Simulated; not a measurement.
# Ag4Sc, a composed functional: a self-consistent calculation at fixed positions

Program: an electronic-structure code (development build), plane waves with its own PAW datasets. The cell is strained, with displaced atoms. It was generated, and needn't be a real material.

## Input

Lengths are in Å, energies in eV and positions fractional. Keys for the starting density, mixing and convergence are left out.

```yaml
crystal:
  lattice:
    - [0.00173, -0.017765, 4.058432]
    - [3.274786, -3.230674, 2.044966]
    - [3.327672, 3.28529, -2.04217]
  atoms:
    - { symbol: Ag, position: [0.436849, 0.83105, 0.643101] }
    - { symbol: Ag, position: [0.224027, 0.371449, 0.870953] }
    - { symbol: Ag, position: [0.584731, 0.209874, 0.325356] }
    - { symbol: Ag, position: [0.790807, 0.635918, 0.222548] }
    - { symbol: Sc, position: [0.902897, 0.093157, 0.924094] }
kpoints:
  mp_grid: { grid: [5, 4, 4], shift: [0.5, 0.5, 0.5] }
magnetization:
  spin_polarized: false
scf:
  occupations: { method: fermi_dirac, width: 0.0108 }
  lower_state_search: "off"
hamiltonian:
  pseudopotentials: { kind: paw }
  xc: { exchange: { rpbe: 0.35, pbe: 0.65 }, correlation: lyp }
basis:
  ecutwfc: 420
```

## Result

- Free energy: -32496.8089 eV per cell, -6499.3618 eV per atom (its zero depends on the PAW datasets)
- Energy extrapolated to zero smearing: -32496.8081 eV per cell
- Valence electrons: 87
- k-points at the start of the run: 40
- Spin: not polarised

Electrons near each atom are the smooth valence density's integral over a sphere (radii in Å: Ag 1.40, Sc 1.40). The spheres may overlap, only waves up to 11 Å⁻¹ are summed, and the values aren't ionic charges.

| Atom | Electrons |
|---|---|
| Ag 1 | 18.19 |
| Ag 2 | 18.60 |
| Ag 3 | 18.47 |
| Ag 4 | 18.18 |
| Sc 5 | 9.92 |

Long-wave Fourier components of the smooth valence density, as its integral over the cell times exp(-iG·r), in electrons:

| h k l | d, Å | Re | Im |
|---|---|---|---|
| 0 0 1 | 4.670 | 4.03 | -1.97 |
| 0 1 0 | 4.593 | -2.64 | -5.62 |
| 1 1 0 | 3.459 | -14.6 | 1.35 |
| 1 0 -1 | 3.456 | -11.1 | -4.80 |
| 1 1 -1 | 3.456 | -15.4 | 4.42 |
| 1 0 0 | 3.429 | -13.2 | 5.47 |
| 0 1 1 | 3.301 | -10.5 | -2.91 |
| 0 1 -1 | 3.249 | -6.42 | -16.3 |
| 1 0 -2 | 2.397 | 4.22 | -15.7 |
| 1 1 1 | 2.389 | 4.58 | 7.01 |
| 1 1 -2 | 2.386 | 36.1 | -1.63 |
| 1 2 0 | 2.377 | 42.3 | -10.7 |
| 1 0 1 | 2.369 | 38.5 | -1.56 |
| 1 -1 -1 | 2.367 | 42.9 | 7.92 |

This state isn't known to be the ground state.
